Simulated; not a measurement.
# Cl3Co, a composed functional: a self-consistent calculation at fixed positions

Program: an electronic-structure code (development build), plane waves with its own PAW datasets. The cell is a known structure type with other elements put in, at an estimated volume. It was generated, and needn't be a real material.

## Input

Lengths are in Å, energies in eV and positions fractional. Keys for the starting density, mixing and convergence are left out.

```yaml
crystal:
  lattice:
    - [3.46090258, 0.0, 0.0]
    - [-1.73045129, 2.99723117, 0.0]
    - [0.0, 0.0, 8.47547529]
  atoms:
    - { symbol: Cl, position: [0.0, 0.0, 0.0] }
    - { symbol: Cl, position: [0.33333, 0.66667, 0.33333] }
    - { symbol: Cl, position: [0.66667, 0.33333, 0.66667] }
    - { symbol: Co, position: [0.0, 0.0, 0.5] }
kpoints:
  mp_grid: { grid: [6, 6, 2], shift: [0.0, 0.0, 0.5] }
magnetization:
  spin_polarized: false
scf:
  occupations: { method: fermi_dirac }
  lower_state_search: "off"
hamiltonian:
  pseudopotentials: { kind: paw }
  xc: { exchange: slater, correlation: pbe }
basis:
  ecutwfc: 420
```

## Result

- Free energy: -8111.1697 eV per cell, -2027.7924 eV per atom (its zero depends on the PAW datasets)
- Energy extrapolated to zero smearing: -8111.0608 eV per cell
- Valence electrons: 38
- k-points at the start of the run: 10
- Spin: not polarised

Electrons near each atom are the smooth valence density's integral over a sphere (radii in Å: Cl 1.28, Co 1.39). The spheres may overlap, only waves up to 11 Å⁻¹ are summed, and the values aren't ionic charges.

| Atom | Electrons |
|---|---|
| Cl 1 | 5.84 |
| Cl 2 | 6.05 |
| Cl 3 | 6.05 |
| Co 4 | 16.33 |

Long-wave Fourier components of the smooth valence density, as its integral over the cell times exp(-iG·r), in electrons:

| h k l | d, Å | Re | Im |
|---|---|---|---|
| 0 0 1 | 8.476 | -16.1 | 0.00 |
| 0 0 2 | 4.238 | 14.5 | 0.00 |
| 0 1 0 | 2.997 | 12.5 | 0.00 |
| 1 0 0 | 2.997 | 12.5 | 0.00 |
| 1 -1 0 | 2.997 | 12.5 | 0.00 |
| 0 1 1 | 2.826 | -2.85 | 0.00 |
| 0 1 -1 | 2.826 | -12.0 | 0.00 |
| 1 0 1 | 2.826 | -12.0 | 0.00 |
| 1 0 -1 | 2.826 | -2.85 | 0.00 |
| 1 -1 1 | 2.826 | -2.85 | 0.00 |
| 1 -1 -1 | 2.826 | -12.0 | 0.00 |
| 0 0 3 | 2.825 | -2.95 | 0.00 |
| 0 1 2 | 2.447 | 11.0 | 0.00 |
| 0 1 -2 | 2.447 | 18.1 | 0.00 |

This state isn't known to be the ground state.
